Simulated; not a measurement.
# Sb4Ag2Ce2, a composed functional: a self-consistent calculation at fixed positions

Program: an electronic-structure code (development build), plane waves with its own PAW datasets. The cell is disordered. It was generated, and needn't be a real material.

## Input

Lengths are in Å, energies in eV and positions fractional. Keys for the starting density, mixing and convergence are left out.

```yaml
crystal:
  lattice:
    - [6.294002, 0.671492, 1.422711]
    - [-0.013877, 7.029305, 0.158392]
    - [0.707017, -0.095293, 5.387952]
  atoms:
    - { symbol: Sb, position: [0.883808, 0.754114, 0.310087] }
    - { symbol: Sb, position: [0.87547, 0.872968, 0.812489] }
    - { symbol: Ag, position: [0.974927, 0.470479, 0.882165] }
    - { symbol: Ag, position: [0.596978, 0.459165, 0.366584] }
    - { symbol: Sb, position: [0.96561, 0.166173, 0.263104] }
    - { symbol: Sb, position: [0.629869, 0.240438, 0.881351] }
    - { symbol: Ce, position: [0.402226, 0.680914, 0.946013] }
    - { symbol: Ce, position: [0.31385, 0.095612, 0.574624] }
kpoints:
  mp_grid: { grid: [3, 3, 4], shift: [0.0, 0.0, 0.5] }
magnetization:
  spin_polarized: false
scf:
  occupations: { method: methfessel_paxton, width: 0.1776 }
  lower_state_search: standard
hamiltonian:
  pseudopotentials: { kind: paw }
  xc: { exchange: r2scan, correlation: pbe }
basis:
  ecutwfc: 500
```

## Result

- Free energy: -54379.2485 eV per cell, -6797.4061 eV per atom (its zero depends on the PAW datasets)
- Energy extrapolated to zero smearing: -54379.2543 eV per cell
- Valence electrons: 122
- k-points at the start of the run: 18
- Spin: not polarised

Electrons near each atom are the smooth valence density's integral over a sphere (radii in Å: Sb 1.40, Ag 1.40, Ce 1.40). The spheres may overlap, only waves up to 11 Å⁻¹ are summed, and the values aren't ionic charges.

| Atom | Electrons |
|---|---|
| Sb 1 | 13.15 |
| Sb 2 | 13.20 |
| Ag 3 | 18.07 |
| Ag 4 | 18.08 |
| Sb 5 | 13.06 |
| Sb 6 | 13.11 |
| Ce 7 | 9.24 |
| Ce 8 | 9.24 |

Long-wave Fourier components of the smooth valence density, as its integral over the cell times exp(-iG·r), in electrons:

| h k l | d, Å | Re | Im |
|---|---|---|---|
| 0 1 0 | 6.987 | -13.1 | -6.40 |
| 1 0 0 | 6.059 | 14.4 | 28.5 |
| 0 0 1 | 5.105 | 9.62 | 1.45 |
| 1 1 0 | 4.854 | 8.58 | 1.81 |
| 1 0 1 | 4.799 | 16.4 | 3.66 |
| 1 -1 0 | 4.344 | 8.75 | -16.2 |
| 0 1 -1 | 4.190 | -5.68 | -2.78 |
| 1 1 1 | 4.064 | -15.4 | -9.02 |
| 0 1 1 | 4.056 | -6.29 | 5.51 |
| 1 -1 1 | 3.856 | -24.5 | -6.46 |
| 0 2 0 | 3.494 | -1.50 | 2.87 |
| 1 0 -1 | 3.375 | 4.76 | 2.57 |
| 1 2 0 | 3.184 | -15.9 | -1.34 |
| 1 1 -1 | 3.145 | 8.15 | 20.5 |

This state isn't known to be the ground state.
